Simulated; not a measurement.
# Li2O2Ti, revPBE with spin-orbit coupling: a self-consistent calculation at fixed positions

Program: an electronic-structure code (development build), plane waves with its own PAW datasets. The cell is a known structure type with other elements put in, at an estimated volume. It was generated, and needn't be a real material.

## Input

Lengths are in Å, energies in eV and positions fractional. Keys for the starting density, mixing and convergence are left out.

```yaml
crystal:
  lattice:
    - [0.0, 2.877907, 0.0]
    - [3.680033, 0.0, 0.0]
    - [1.840016, 1.438953, -4.723394]
  atoms:
    - { symbol: Li, position: [0.7187, 0.7187, 0.5626] }
    - { symbol: Li, position: [0.2813, 0.2813, 0.4374] }
    - { symbol: O, position: [0.6427, 0.1427, 0.7146] }
    - { symbol: O, position: [0.3573, 0.8573, 0.2854] }
    - { symbol: Ti, position: [0.0, 0.0, 0.0], spin: 1, spin_axis: [0.34919, 0.27308, -0.89638] }
kpoints:
  mp_grid: { grid: [6, 5, 4], shift: [0.5, 0.5, 0.5] }
magnetization:
  noncollinear: true
  spin_orbit: true
scf:
  occupations: { method: fermi_dirac }
hamiltonian:
  pseudopotentials: { kind: paw_fr }
  xc: revpbe
basis:
  ecutwfc: 420
```

## Result

- Free energy: -4055.8106 eV per cell, -811.1621 eV per atom (its zero depends on the PAW datasets)
- Energy extrapolated to zero smearing: -4055.7771 eV per cell
- Valence electrons: 30
- k-points at the start of the run: 60
- Spin: spinor wavefunctions
- Total spin moment of the cell: about (0.1, 0.1, -0.3) μB

Electrons near each atom are the smooth valence density's integral over a sphere (radii in Å: Li 1.40, O 0.95, Ti 1.40). The spheres may overlap, only waves up to 11 Å⁻¹ are summed, and the values aren't ionic charges. The spin moments are the program's own, under a smooth weight round each atom that overlaps its neighbours', so an atom can show some of a neighbour's spin and they needn't add up to the total.

| Atom | Electrons | Spin moment (x, y, z), μB |
|---|---|---|
| Li 1 | 3.87 | 0.00, 0.00, -0.01 |
| Li 2 | 3.87 | 0.00, 0.00, -0.01 |
| O 3 | 5.79 | 0.01, 0.01, -0.03 |
| O 4 | 5.79 | 0.01, 0.01, -0.03 |
| Ti 5 | 11.59 | 0.08, 0.07, -0.22 |

Long-wave Fourier components of the smooth valence density, as its integral over the cell times exp(-iG·r), in electrons:

| h k l | d, Å | Re | Im |
|---|---|---|---|
| 0 0 1 | 4.723 | 2.81 | 0.00 |
| 0 1 0 | 3.429 | 13.1 | 0.00 |
| 0 1 1 | 3.429 | 13.1 | 0.00 |
| 1 0 0 | 2.753 | 0.85 | 0.00 |
| 1 0 1 | 2.753 | 0.85 | 0.00 |
| 0 1 -1 | 2.393 | 0.89 | 0.00 |
| 0 1 2 | 2.393 | 0.89 | 0.00 |
| 0 0 2 | 2.362 | 1.54 | 0.00 |
| 1 -1 0 | 2.267 | 1.70 | 0.00 |
| 1 1 1 | 2.267 | 1.70 | 0.00 |
| 1 0 -1 | 2.124 | 13.0 | 0.00 |
| 1 0 2 | 2.124 | 13.0 | 0.00 |
| 1 1 0 | 2.044 | 3.52 | 0.00 |
| 1 -1 -1 | 2.044 | 3.52 | 0.00 |

This state isn't known to be the ground state.
